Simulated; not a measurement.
# Zr2In2Au4, a composed functional: a self-consistent calculation at fixed positions

Program: an electronic-structure code (development build), plane waves with its own PAW datasets. The cell is strained, with displaced atoms. It was generated, and needn't be a real material.

## Input

Lengths are in Å, energies in eV and positions fractional. Keys for the starting density, mixing and convergence are left out.

```yaml
crystal:
  lattice:
    - [-6.674472, 3.311317, 3.390749]
    - [3.300088, -0.00443, 3.320883]
    - [3.327755, 3.324449, -0.032096]
  atoms:
    - { symbol: Zr, position: [0.261496, 0.737059, 0.760875] }
    - { symbol: Zr, position: [0.76518, 0.272658, 0.24988] }
    - { symbol: In, position: [0.995114, 0.053244, 0.976437] }
    - { symbol: In, position: [0.481885, 0.445027, 0.518416] }
    - { symbol: Au, position: [0.120067, 0.360586, 0.382677] }
    - { symbol: Au, position: [0.63806, 0.876849, 0.886067] }
    - { symbol: Au, position: [0.391302, 0.119774, 0.148766] }
    - { symbol: Au, position: [0.8754, 0.585394, 0.681478] }
kpoints:
  mp_grid: { grid: [3, 5, 5], shift: [0.0, 0.0, 0.0] }
magnetization:
  spin_polarized: false
scf:
  occupations: { method: fermi_dirac, width: 0.0904 }
  lower_state_search: "off"
hamiltonian:
  pseudopotentials: { kind: paw }
  xc: { exchange: r2scan, correlation: pbe }
basis:
  ecutwfc: 500
```

## Result

- Free energy: -72261.8174 eV per cell, -9032.7272 eV per atom (its zero depends on the PAW datasets)
- Energy extrapolated to zero smearing: -72261.7798 eV per cell
- Valence electrons: 126
- k-points at the start of the run: 38
- Spin: not polarised

Electrons near each atom are the smooth valence density's integral over a sphere (radii in Å: Zr 1.40, In 1.40, Au 1.40). The spheres may overlap, only waves up to 11 Å⁻¹ are summed, and the values aren't ionic charges.

| Atom | Electrons |
|---|---|
| Zr 1 | 9.97 |
| Zr 2 | 10.07 |
| In 3 | 11.70 |
| In 4 | 11.62 |
| Au 5 | 18.10 |
| Au 6 | 18.05 |
| Au 7 | 18.07 |
| Au 8 | 18.14 |

Long-wave Fourier components of the smooth valence density, as its integral over the cell times exp(-iG·r), in electrons:

| h k l | d, Å | Re | Im |
|---|---|---|---|
| 1 0 0 | 7.719 | 0.57 | 1.67 |
| 0 0 1 | 4.021 | 3.26 | 3.70 |
| 0 1 0 | 4.018 | -2.51 | -9.67 |
| 1 -1 -1 | 3.996 | -0.07 | 2.21 |
| 1 0 -1 | 3.873 | 7.48 | 2.64 |
| 2 0 0 | 3.859 | 4.65 | 5.08 |
| 1 -1 0 | 3.830 | -1.10 | 2.47 |
| 0 1 1 | 3.824 | 0.32 | 1.46 |
| 1 1 0 | 3.346 | -22.4 | -2.96 |
| 2 -1 -1 | 3.325 | -21.7 | 1.27 |
| 1 0 1 | 3.322 | -20.4 | 9.73 |
| 2 0 -1 | 3.085 | 0.84 | 2.43 |
| 1 1 1 | 3.047 | -1.53 | -0.78 |
| 2 -1 0 | 3.044 | -0.61 | 4.74 |

This state isn't known to be the ground state.
